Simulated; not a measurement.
# Si2Cu4C2Se8, PBEsol: a self-consistent calculation at fixed positions

Program: an electronic-structure code (development build), plane waves with its own PAW datasets. The cell is a known structure type with other elements put in, at an estimated volume. It was generated, and needn't be a real material.

## Input

Lengths are in Å, energies in eV and positions fractional. Keys for the starting density, mixing and convergence are left out.

```yaml
crystal:
  lattice:
    - [7.886494, 0.0, 0.0]
    - [0.0, 6.740161, 0.0]
    - [0.0, 0.0, 6.452586]
  atoms:
    - { symbol: Si, position: [0.0, 0.3233, 0.0018] }
    - { symbol: Si, position: [0.5, 0.6767, 0.5018] }
    - { symbol: Cu, position: [0.25326, 0.17867, 0.4933] }
    - { symbol: Cu, position: [0.24674, 0.82133, 0.9933] }
    - { symbol: Cu, position: [0.74674, 0.17867, 0.4933] }
    - { symbol: Cu, position: [0.75326, 0.82133, 0.9933] }
    - { symbol: C, position: [0.0, 0.6538, 0.505] }
    - { symbol: C, position: [0.5, 0.3462, 0.005] }
    - { symbol: Se, position: [0.23096, 0.16073, 0.12308] }
    - { symbol: Se, position: [0.26904, 0.83927, 0.62308] }
    - { symbol: Se, position: [0.76904, 0.16073, 0.12308] }
    - { symbol: Se, position: [0.73096, 0.83927, 0.62308] }
    - { symbol: Se, position: [0.0, 0.30609, 0.65144] }
    - { symbol: Se, position: [0.5, 0.69391, 0.15144] }
    - { symbol: Se, position: [0.0, 0.64227, 0.1092] }
    - { symbol: Se, position: [0.5, 0.35773, 0.6092] }
kpoints:
  mp_grid: { grid: [3, 3, 3], shift: [0.0, 0.0, 0.0] }
magnetization:
  spin_polarized: false
scf:
  occupations: { method: fermi_dirac }
  lower_state_search: "off"
hamiltonian:
  pseudopotentials: { kind: paw }
  xc: pbesol
basis:
  ecutwfc: 420
```

## Result

- Free energy: -71478.0417 eV per cell, -4467.3776 eV per atom (its zero depends on the PAW datasets)
- Energy extrapolated to zero smearing: -71478.0205 eV per cell
- Valence electrons: 220
- k-points at the start of the run: 8
- Spin: not polarised

Electrons near each atom are the smooth valence density's integral over a sphere (radii in Å: Si 1.40, Cu 1.40, C 1.06, Se 1.40). The spheres may overlap, only waves up to 11 Å⁻¹ are summed, and the values aren't ionic charges.

| Atom | Electrons |
|---|---|
| Si 1 | 3.75 |
| Si 2 | 3.75 |
| Cu 3 | 18.62 |
| Cu 4 | 18.62 |
| Cu 5 | 18.62 |
| Cu 6 | 18.62 |
| C 7 | 2.98 |
| C 8 | 2.98 |
| Se 9 | 15.09 |
| Se 10 | 15.09 |
| Se 11 | 15.09 |
| Se 12 | 15.09 |
| Se 13 | 15.10 |
| Se 14 | 15.10 |
| Se 15 | 15.11 |
| Se 16 | 15.11 |

Long-wave Fourier components of the smooth valence density, as its integral over the cell times exp(-iG·r), in electrons:

| h k l | d, Å | Re | Im |
|---|---|---|---|
| 0 1 0 | 6.740 | 27.0 | 0.00 |
| 1 1 0 | 5.124 | 0.00 | -7.80 |
| 1 -1 0 | 5.124 | 0.00 | 7.80 |
| 1 0 1 | 4.994 | 9.81 | 0.55 |
| 1 0 -1 | 4.994 | 9.81 | -0.55 |
| 0 1 1 | 4.661 | -0.73 | 49.8 |
| 0 1 -1 | 4.661 | 0.73 | 49.8 |
| 1 1 1 | 4.013 | -2.77 | 0.57 |
| 1 1 -1 | 4.013 | -2.77 | -0.57 |
| 1 -1 1 | 4.013 | -2.77 | 0.57 |
| 1 -1 -1 | 4.013 | -2.77 | -0.57 |
| 2 0 0 | 3.943 | -54.0 | 0.00 |
| 2 1 0 | 3.404 | -77.3 | 0.00 |
| 2 -1 0 | 3.404 | -77.3 | 0.00 |

This state isn't known to be the ground state.
